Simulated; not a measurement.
# In4Ni2S7Se, a composed functional: a self-consistent calculation at fixed positions

Program: an electronic-structure code (development build), plane waves with its own PAW datasets. The cell is a crystal's, with a point defect. It was generated, and needn't be a real material.

## Input

Lengths are in Å, energies in eV and positions fractional. Keys for the starting density, mixing and convergence are left out.

```yaml
crystal:
  lattice:
    - [-0.000355, 5.272326, 5.273457]
    - [5.269783, 0.002276, 5.270826]
    - [5.272621, 5.272534, -0.000562]
  atoms:
    - { symbol: In, position: [0.633118, 0.616154, 0.613582] }
    - { symbol: In, position: [0.123834, 0.650472, 0.591987] }
    - { symbol: In, position: [0.598597, 0.619663, 0.127403] }
    - { symbol: In, position: [0.606852, 0.121757, 0.627087] }
    - { symbol: Ni, position: [0.996253, 0.001036, 0.993289] }
    - { symbol: Ni, position: [0.252266, 0.255172, 0.259912] }
    - { symbol: S, position: [0.382123, 0.385519, 0.369933] }
    - { symbol: S, position: [0.403132, 0.886527, 0.854054] }
    - { symbol: S, position: [0.381644, 0.389244, 0.848744] }
    - { symbol: S, position: [0.884159, 0.384119, 0.866719] }
    - { symbol: S, position: [0.822459, 0.393064, 0.40759] }
    - { symbol: S, position: [0.886972, 0.862048, 0.867418] }
    - { symbol: Se, position: [0.384782, 0.856406, 0.388829] }
    - { symbol: S, position: [0.84717, 0.861555, 0.442613] }
kpoints:
  mp_grid: { grid: [3, 3, 3], shift: [0.0, 0.0, 0.0] }
magnetization:
  spin_polarized: false
scf:
  occupations: { method: cold, width: 0.0106 }
  lower_state_search: "off"
hamiltonian:
  pseudopotentials: { kind: paw }
  xc: { exchange: { rpw86: 0.44, rpbe: 0.56 }, correlation: pbe }
basis:
  ecutwfc: 420
```

## Result

- Free energy: -46064.5613 eV per cell, -3290.3258 eV per atom (its zero depends on the PAW datasets)
- Energy extrapolated to zero smearing: -46064.5612 eV per cell
- Valence electrons: 146
- k-points at the start of the run: 14
- Spin: not polarised

Electrons near each atom are the smooth valence density's integral over a sphere (radii in Å: In 1.40, Ni 1.38, S 1.32, Se 1.40). The spheres may overlap, only waves up to 11 Å⁻¹ are summed, and the values aren't ionic charges.

| Atom | Electrons |
|---|---|
| In 1 | 11.77 |
| In 2 | 11.69 |
| In 3 | 11.56 |
| In 4 | 11.69 |
| Ni 5 | 17.27 |
| Ni 6 | 17.31 |
| S 7 | 5.51 |
| S 8 | 5.47 |
| S 9 | 5.33 |
| S 10 | 5.32 |
| S 11 | 5.47 |
| S 12 | 5.32 |
| Se 13 | 15.25 |
| S 14 | 5.58 |

Long-wave Fourier components of the smooth valence density, as its integral over the cell times exp(-iG·r), in electrons:

| h k l | d, Å | Re | Im |
|---|---|---|---|
| 0 0 1 | 6.089 | -12.6 | -4.62 |
| 1 0 0 | 6.088 | -10.4 | -6.52 |
| 1 1 1 | 6.088 | -3.15 | 5.22 |
| 0 1 0 | 6.084 | 5.25 | 8.70 |
| 1 1 0 | 5.272 | 2.32 | -8.20 |
| 0 1 1 | 5.271 | 1.56 | -7.08 |
| 1 0 1 | 5.271 | -0.46 | 11.4 |
| 1 0 -1 | 3.729 | 39.7 | -2.19 |
| 2 1 1 | 3.728 | 37.6 | 2.52 |
| 1 1 2 | 3.728 | 38.4 | -1.58 |
| 0 1 -1 | 3.727 | 20.9 | -7.94 |
| 1 2 1 | 3.727 | 20.6 | -4.86 |
| 1 -1 0 | 3.727 | 21.3 | -0.33 |
| 2 1 0 | 3.180 | 20.3 | 31.1 |

This state isn't known to be the ground state.
